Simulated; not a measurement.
# RbHg4P3, r2SCAN: a self-consistent calculation at fixed positions

Program: an electronic-structure code (development build), plane waves with its own PAW datasets. The cell is a known structure type with other elements put in, then strained and with its atoms displaced. It was generated, and needn't be a real material.

## Input

Lengths are in Å, energies in eV and positions fractional. Keys for the starting density, mixing and convergence are left out.

```yaml
crystal:
  lattice:
    - [4.506037, 0.009038, -0.014019]
    - [0.009038, 4.505885, -0.011958]
    - [-0.034773, -0.029662, 11.123342]
  atoms:
    - { symbol: Rb, position: [0.96027, 0.072745, 0.495868], spin: 0.125 }
    - { symbol: Hg, position: [0.001679, 0.483589, 0.131659], spin: 0.125 }
    - { symbol: Hg, position: [0.503119, 0.997577, 0.143303], spin: 0.125 }
    - { symbol: Hg, position: [0.969134, 0.455031, 0.813871], spin: 0.125 }
    - { symbol: Hg, position: [0.462416, 0.971693, 0.856806], spin: 0.125 }
    - { symbol: P, position: [0.510932, 0.508637, 0.295964], spin: 0.125 }
    - { symbol: P, position: [0.560797, 0.482906, 0.710984], spin: 0.125 }
    - { symbol: P, position: [0.982169, 0.941422, 0.991294], spin: 0.125 }
kpoints:
  mp_grid: { grid: [4, 4, 2], shift: [0.0, 0.0, 0.0] }
magnetization:
  spin_polarized: true
scf:
  occupations: { method: fermi_dirac, width: 0.0851 }
hamiltonian:
  pseudopotentials: { kind: paw }
  xc: r2scan
basis:
  ecutwfc: 500
total_charge: 1.0
```

## Result

- Free energy: -60872.8481 eV per cell, -7609.1060 eV per atom (its zero depends on the PAW datasets)
- Energy extrapolated to zero smearing: -60872.8135 eV per cell
- Valence electrons: 103
- k-points at the start of the run: 20
- Spin: collinear
- Total spin moment of the cell: about 0.2 μB

Electrons near each atom are the smooth valence density's integral over a sphere (radii in Å: Rb 1.40, Hg 1.40, P 1.39). The spheres may overlap, only waves up to 11 Å⁻¹ are summed, and the values aren't ionic charges. The spin moments are the program's own, from other spheres that don't overlap.

| Atom | Electrons | Spin moment, μB |
|---|---|---|
| Rb 1 | 7.42 | 0.00 |
| Hg 2 | 18.49 | 0.00 |
| Hg 3 | 18.48 | 0.00 |
| Hg 4 | 18.72 | 0.00 |
| Hg 5 | 18.52 | 0.00 |
| P 6 | 4.01 | 0.16 |
| P 7 | 4.54 | -0.02 |
| P 8 | 4.32 | -0.01 |

Long-wave Fourier components of the smooth valence density, as its integral over the cell times exp(-iG·r), in electrons:

| h k l | d, Å | Re | Im |
|---|---|---|---|
| 0 0 1 | 11.123 | 38.3 | 3.60 |
| 0 0 2 | 5.561 | -17.1 | -3.74 |
| 1 0 0 | 4.506 | 2.96 | 2.79 |
| 0 1 0 | 4.506 | 2.48 | -4.74 |
| 1 0 -1 | 4.185 | -3.01 | -5.46 |
| 0 1 -1 | 4.184 | 0.84 | 5.27 |
| 0 1 1 | 4.168 | 3.17 | 0.21 |
| 1 0 1 | 4.167 | -4.36 | 0.58 |
| 0 0 3 | 3.708 | -50.2 | -14.3 |
| 1 0 -2 | 3.512 | 4.91 | 2.84 |
| 0 1 -2 | 3.510 | 15.7 | -3.36 |
| 0 1 2 | 3.492 | 13.6 | 5.32 |
| 1 0 2 | 3.490 | 8.01 | -4.02 |
| 1 1 0 | 3.192 | -39.8 | -13.3 |

This state isn't known to be the ground state.
